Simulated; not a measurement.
# Br2Cs2F8Cl, a composed functional: a self-consistent calculation at fixed positions

Program: an electronic-structure code (development build), plane waves with its own PAW datasets. The cell is a crystal's, with a point defect. It was generated, and needn't be a real material.

## Input

Lengths are in Å, energies in eV and positions fractional. Keys for the starting density, mixing and convergence are left out.

```yaml
crystal:
  lattice:
    - [-0.048101, 6.539769, 0.033243]
    - [6.56677, -0.048101, -0.073291]
    - [3.326038, 3.215579, -6.075247]
  atoms:
    - { symbol: Br, position: [0.490565, 0.004324, 0.000471] }
    - { symbol: Br, position: [0.006156, 0.500095, 0.997412] }
    - { symbol: Cs, position: [0.247078, 0.245938, 0.508194] }
    - { symbol: Cs, position: [0.748007, 0.743091, 0.497128] }
    - { symbol: F, position: [0.765339, 0.271067, 0.762559] }
    - { symbol: F, position: [0.268321, 0.462459, 0.768924] }
    - { symbol: F, position: [0.468971, 0.971762, 0.763787] }
    - { symbol: F, position: [0.964849, 0.754347, 0.768098] }
    - { symbol: F, position: [0.743512, 0.527137, 0.229443] }
    - { symbol: F, position: [0.241772, 0.724861, 0.231329] }
    - { symbol: F, position: [0.031906, 0.231175, 0.233656] }
    - { symbol: F, position: [0.529248, 0.036275, 0.223987] }
    - { symbol: Cl, position: [0.288754, 0.698019, 0.018823] }
kpoints:
  mp_grid: { grid: [3, 3, 3], shift: [0.0, 0.5, 0.5] }
magnetization:
  spin_polarized: false
scf:
  occupations: { method: fermi_dirac, width: 0.0267 }
  lower_state_search: "off"
hamiltonian:
  pseudopotentials: { kind: paw }
  xc: { exchange: slater, correlation: pbe }
basis:
  ecutwfc: 420
```

## Result

- Free energy: -23483.8660 eV per cell, -1806.4512 eV per atom (its zero depends on the PAW datasets)
- Energy extrapolated to zero smearing: -23483.8526 eV per cell
- Valence electrons: 95
- k-points at the start of the run: 14
- Spin: not polarised

Electrons near each atom are the smooth valence density's integral over a sphere (radii in Å: Br 1.40, Cs 1.40, F 0.96, Cl 1.28). The spheres may overlap, only waves up to 11 Å⁻¹ are summed, and the values aren't ionic charges.

| Atom | Electrons |
|---|---|
| Br 1 | 6.58 |
| Br 2 | 6.46 |
| Cs 3 | 6.67 |
| Cs 4 | 6.67 |
| F 5 | 6.59 |
| F 6 | 6.60 |
| F 7 | 6.74 |
| F 8 | 6.61 |
| F 9 | 6.59 |
| F 10 | 6.84 |
| F 11 | 6.60 |
| F 12 | 6.62 |
| Cl 13 | 7.09 |

Long-wave Fourier components of the smooth valence density, as its integral over the cell times exp(-iG·r), in electrons:

| h k l | d, Å | Re | Im |
|---|---|---|---|
| 0 0 1 | 6.054 | 9.24 | -0.20 |
| 0 1 1 | 5.825 | -0.83 | 5.22 |
| 1 0 0 | 5.777 | -1.45 | -5.77 |
| 1 0 1 | 5.730 | -2.12 | -6.00 |
| 0 1 0 | 5.719 | -2.87 | 4.29 |
| 1 -1 0 | 4.667 | -20.4 | 2.03 |
| 1 1 1 | 4.600 | -11.0 | -0.23 |
| 1 -1 -1 | 3.737 | -22.2 | 1.46 |
| 1 1 2 | 3.678 | -12.6 | -0.55 |
| 1 -1 1 | 3.656 | -19.7 | 2.82 |
| 1 1 0 | 3.647 | -13.7 | -0.02 |
| 0 1 2 | 3.473 | -0.32 | 3.97 |
| 1 0 -1 | 3.450 | -0.88 | -4.23 |
| 1 0 2 | 3.419 | -1.90 | -3.00 |

This state isn't known to be the ground state.
